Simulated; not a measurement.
# Pd4Sb4Te4, a composed functional: a self-consistent calculation at fixed positions

Program: an electronic-structure code (development build), plane waves with its own PAW datasets. The cell is a slab in vacuum. It was generated, and needn't be a real material.

## Input

Lengths are in Å, energies in eV and positions fractional. Keys for the starting density, mixing and convergence are left out.

```yaml
crystal:
  lattice:
    - [6.669915, 0.0, 0.0]
    - [-0.150189, 6.420127, 0.0]
    - [0.0, 0.0, 21.89097902]
  atoms:
    - { symbol: Pd, position: [0.003619, 0.950562, 0.58143131], spin: 1.0 }
    - { symbol: Pd, position: [0.996699, 0.527477, 0.42387038], spin: 1.0 }
    - { symbol: Pd, position: [0.528661, 0.995404, 0.42630546], spin: 1.0 }
    - { symbol: Pd, position: [0.487716, 0.475211, 0.57976867], spin: 1.0 }
    - { symbol: Sb, position: [0.577733, 0.616079, 0.47985844] }
    - { symbol: Sb, position: [0.368815, 0.112381, 0.54479877] }
    - { symbol: Sb, position: [0.872555, 0.367436, 0.60941382] }
    - { symbol: Sb, position: [0.112374, 0.83417, 0.39459168] }
    - { symbol: Te, position: [0.340478, 0.372125, 0.3882878] }
    - { symbol: Te, position: [0.625911, 0.841384, 0.6117122] }
    - { symbol: Te, position: [0.122059, 0.614104, 0.54412597] }
    - { symbol: Te, position: [0.88485, 0.097014, 0.46210874] }
kpoints:
  mp_grid: { grid: [3, 3, 1], shift: [0.0, 0.5, 0.0] }
magnetization:
  spin_polarized: true
scf:
  occupations: { method: cold, width: 0.1442 }
hamiltonian:
  pseudopotentials: { kind: paw }
  xc: { exchange: b88, correlation: pbe }
efield:
  axis: 3
  dipole_correction: true
basis:
  ecutwfc: 420
```

## Result

- Free energy: -81986.4230 eV per cell, -6832.2019 eV per atom (its zero depends on the PAW datasets)
- Energy extrapolated to zero smearing: -81986.4177 eV per cell
- Valence electrons: 196
- k-points at the start of the run: 5
- Spin: collinear, with every site's spin moment under 0.01 μB

Electrons near each atom are the smooth valence density's integral over a sphere (radii in Å: Pd 1.40, Sb 1.40, Te 1.40). The spheres may overlap, only waves up to 11 Å⁻¹ are summed, and the values aren't ionic charges.

| Atom | Electrons |
|---|---|
| Pd 1 | 17.36 |
| Pd 2 | 17.55 |
| Pd 3 | 17.21 |
| Pd 4 | 17.54 |
| Sb 5 | 13.07 |
| Sb 6 | 13.05 |
| Sb 7 | 13.03 |
| Sb 8 | 13.34 |
| Te 9 | 14.06 |
| Te 10 | 14.14 |
| Te 11 | 14.23 |
| Te 12 | 14.14 |

Long-wave Fourier components of the smooth valence density, as the integral over the cell of the density times exp(-iG·r), in electrons:

| h k l | d, Å | Re | Im |
|---|---|---|---|
| 0 0 1 | 21.891 | -170 | 4.25 |
| 0 0 2 | 10.945 | 102 | -6.59 |
| 0 0 3 | 7.297 | -22.4 | 6.13 |
| 1 0 0 | 6.668 | 2.10 | -3.23 |
| 0 1 0 | 6.420 | -3.49 | 10.4 |
| 1 0 1 | 6.379 | -16.2 | 0.14 |
| 1 0 -1 | 6.379 | 13.1 | 5.46 |
| 0 1 1 | 6.161 | 0.79 | -9.13 |
| 0 1 -1 | 6.161 | 4.20 | -9.14 |
| 1 0 2 | 5.695 | 18.2 | 2.83 |
| 1 0 -2 | 5.695 | -18.2 | -5.96 |
| 0 1 2 | 5.538 | 2.06 | 7.03 |
| 0 1 -2 | 5.538 | -2.47 | 4.86 |
| 0 0 4 | 5.473 | -41.0 | -3.38 |

This state isn't known to be the ground state.
